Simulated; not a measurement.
# CrO3Sr, PBE +U: a self-consistent calculation at fixed positions

Program: an electronic-structure code (development build), plane waves with its own PAW datasets. The cell is a known structure type with other elements put in, at an estimated volume. It was generated, and needn't be a real material.

## Input

Lengths are in Å, energies in eV and positions fractional. Keys for the starting density, mixing and convergence are left out.

```yaml
crystal:
  lattice:
    - [3.75554774, 0.0, 0.0]
    - [0.0, 3.75554774, 0.0]
    - [0.0, 0.0, 3.75554774]
  atoms:
    - { symbol: Cr, position: [0.0, 0.0, 0.0], spin: 2.0 }
    - { symbol: O, position: [0.5, 0.0, 0.0] }
    - { symbol: O, position: [0.0, 0.5, 0.0] }
    - { symbol: O, position: [0.0, 0.0, 0.5] }
    - { symbol: Sr, position: [0.5, 0.5, 0.5] }
kpoints:
  mp_grid: { grid: [5, 5, 5], shift: [0.0, 0.0, 0.0] }
magnetization:
  spin_polarized: true
scf:
  occupations: { method: fermi_dirac }
hamiltonian:
  pseudopotentials: { kind: paw }
  xc: pbe
  hubbard:
    projectors: all-electron-ortho-atomic
    sites: [{ species: Cr, l: d, u_eff: 2.21 }]
basis:
  ecutwfc: 420
```

## Result

- Free energy: -8626.5113 eV per cell, -1725.3023 eV per atom (its zero depends on the PAW datasets)
- Energy extrapolated to zero smearing: -8626.4545 eV per cell
- Valence electrons: 42
- k-points at the start of the run: 10
- Spin: collinear
- Total spin moment of the cell: about 2.0 μB

Electrons near each atom are the smooth valence density's integral over a sphere (radii in Å: Cr 1.40, O 0.95, Sr 1.40). The spheres may overlap, only waves up to 11 Å⁻¹ are summed, and the values aren't ionic charges. The spin moments are the program's own, from other spheres that don't overlap.

| Atom | Electrons | Spin moment, μB |
|---|---|---|
| Cr 1 | 15.06 | 1.69 |
| O 2 | 5.78 | -0.03 |
| O 3 | 5.78 | -0.03 |
| O 4 | 5.78 | -0.03 |
| Sr 5 | 8.15 | 0.00 |

Eigenvalues of the Hubbard occupation matrices (spin up; spin down):

- Cr 1 3d: 0.38 0.38 0.82 0.82 0.82; 0.19 0.19 0.19 0.32 0.32

Long-wave Fourier components of the smooth valence density, as its integral over the cell times exp(-iG·r), in electrons:

| h k l | d, Å | Re | Im |
|---|---|---|---|
| 0 0 1 | 3.756 | 9.59 | 0.00 |
| 0 1 0 | 3.756 | 9.59 | 0.00 |
| 1 0 0 | 3.756 | 9.59 | 0.00 |
| 0 1 1 | 2.656 | 8.28 | 0.00 |
| 0 1 -1 | 2.656 | 8.28 | 0.00 |
| 1 0 1 | 2.656 | 8.28 | 0.00 |
| 1 0 -1 | 2.656 | 8.28 | 0.00 |
| 1 1 0 | 2.656 | 8.28 | 0.00 |
| 1 -1 0 | 2.656 | 8.28 | 0.00 |
| 1 1 1 | 2.168 | -5.80 | 0.00 |
| 1 1 -1 | 2.168 | -5.80 | 0.00 |
| 1 -1 1 | 2.168 | -5.80 | 0.00 |
| 1 -1 -1 | 2.168 | -5.80 | 0.00 |
| 0 0 2 | 1.878 | 16.3 | 0.00 |

This state isn't known to be the ground state.
